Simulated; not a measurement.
# V4O10, a composed functional: a self-consistent calculation at fixed positions

Program: an electronic-structure code (development build), plane waves with its own PAW datasets. The cell is strained, with displaced atoms. It was generated, and needn't be a real material.

## Input

Lengths are in Å, energies in eV and positions fractional. Keys for the starting density, mixing and convergence are left out.

```yaml
crystal:
  lattice:
    - [11.6201126, 0.04552025, -0.06085023]
    - [0.01728818, 4.41531582, -0.02821459]
    - [-0.01884343, -0.02300524, 3.5549015]
  atoms:
    - { symbol: V, position: [0.14616206, 0.08693062, 0.01755771] }
    - { symbol: V, position: [0.34785098, 0.90906262, 0.5028328] }
    - { symbol: V, position: [0.8471606, 0.09319688, 0.01668287] }
    - { symbol: V, position: [0.6372644, 0.92332337, 0.4910844] }
    - { symbol: O, position: [0.00712515, 0.15755726, 0.07072975] }
    - { symbol: O, position: [0.49977008, 0.81291713, 0.65247097] }
    - { symbol: O, position: [0.16220542, 0.44906, 0.91287944] }
    - { symbol: O, position: [0.34257151, 0.54516888, 0.42106433] }
    - { symbol: O, position: [0.85038487, 0.46237299, 0.96323459] }
    - { symbol: O, position: [0.65080644, 0.55681275, 0.40924718] }
    - { symbol: O, position: [0.18903024, 0.02577062, 0.43645383] }
    - { symbol: O, position: [0.29295096, 0.96839863, 0.95187087] }
    - { symbol: O, position: [0.80982869, 0.03238361, 0.45085524] }
    - { symbol: O, position: [0.68471442, 0.93333839, 0.97422499] }
kpoints:
  mp_grid: { grid: [2, 4, 5], shift: [0.0, 0.0, 0.5] }
magnetization:
  spin_polarized: false
scf:
  occupations: { method: gaussian, width: 0.025 }
  lower_state_search: "off"
hamiltonian:
  pseudopotentials: { kind: paw }
  xc: { exchange: r2scan, correlation: pbesol }
basis:
  ecutwfc: 500
```

## Result

- Free energy: -17382.7847 eV per cell, -1241.6275 eV per atom (its zero depends on the PAW datasets)
- Energy extrapolated to zero smearing: -17382.7847 eV per cell
- Valence electrons: 112
- k-points at the start of the run: 22
- Spin: not polarised

Electrons near each atom are the smooth valence density's integral over a sphere (radii in Å: V 1.40, O 0.95). The spheres may overlap, only waves up to 11 Å⁻¹ are summed, and the values aren't ionic charges.

| Atom | Electrons |
|---|---|
| V 1 | 15.47 |
| V 2 | 14.04 |
| V 3 | 14.25 |
| V 4 | 14.05 |
| O 5 | 5.84 |
| O 6 | 5.74 |
| O 7 | 5.67 |
| O 8 | 5.66 |
| O 9 | 5.65 |
| O 10 | 5.66 |
| O 11 | 5.99 |
| O 12 | 5.92 |
| O 13 | 5.90 |
| O 14 | 5.84 |

Long-wave Fourier components of the smooth valence density, as its integral over the cell times exp(-iG·r), in electrons:

| h k l | d, Å | Re | Im |
|---|---|---|---|
| 1 0 0 | 11.619 | -0.19 | -1.37 |
| 2 0 0 | 5.810 | -25.9 | -2.49 |
| 0 1 0 | 4.415 | 39.0 | 1.52 |
| 1 1 0 | 4.138 | 0.39 | -27.2 |
| 1 -1 0 | 4.117 | 1.14 | 26.2 |
| 3 0 0 | 3.873 | -1.60 | 4.05 |
| 0 0 1 | 3.554 | 2.53 | -2.76 |
| 2 1 0 | 3.528 | -10.6 | -2.38 |
| 2 -1 0 | 3.502 | -11.5 | -2.78 |
| 1 0 -1 | 3.409 | 29.0 | 5.12 |
| 1 0 1 | 3.389 | 33.3 | -3.54 |
| 2 0 -1 | 3.046 | 0.09 | -3.94 |
| 2 0 1 | 3.018 | -0.91 | 2.54 |
| 3 1 0 | 2.923 | -2.12 | 17.5 |

This state isn't known to be the ground state.
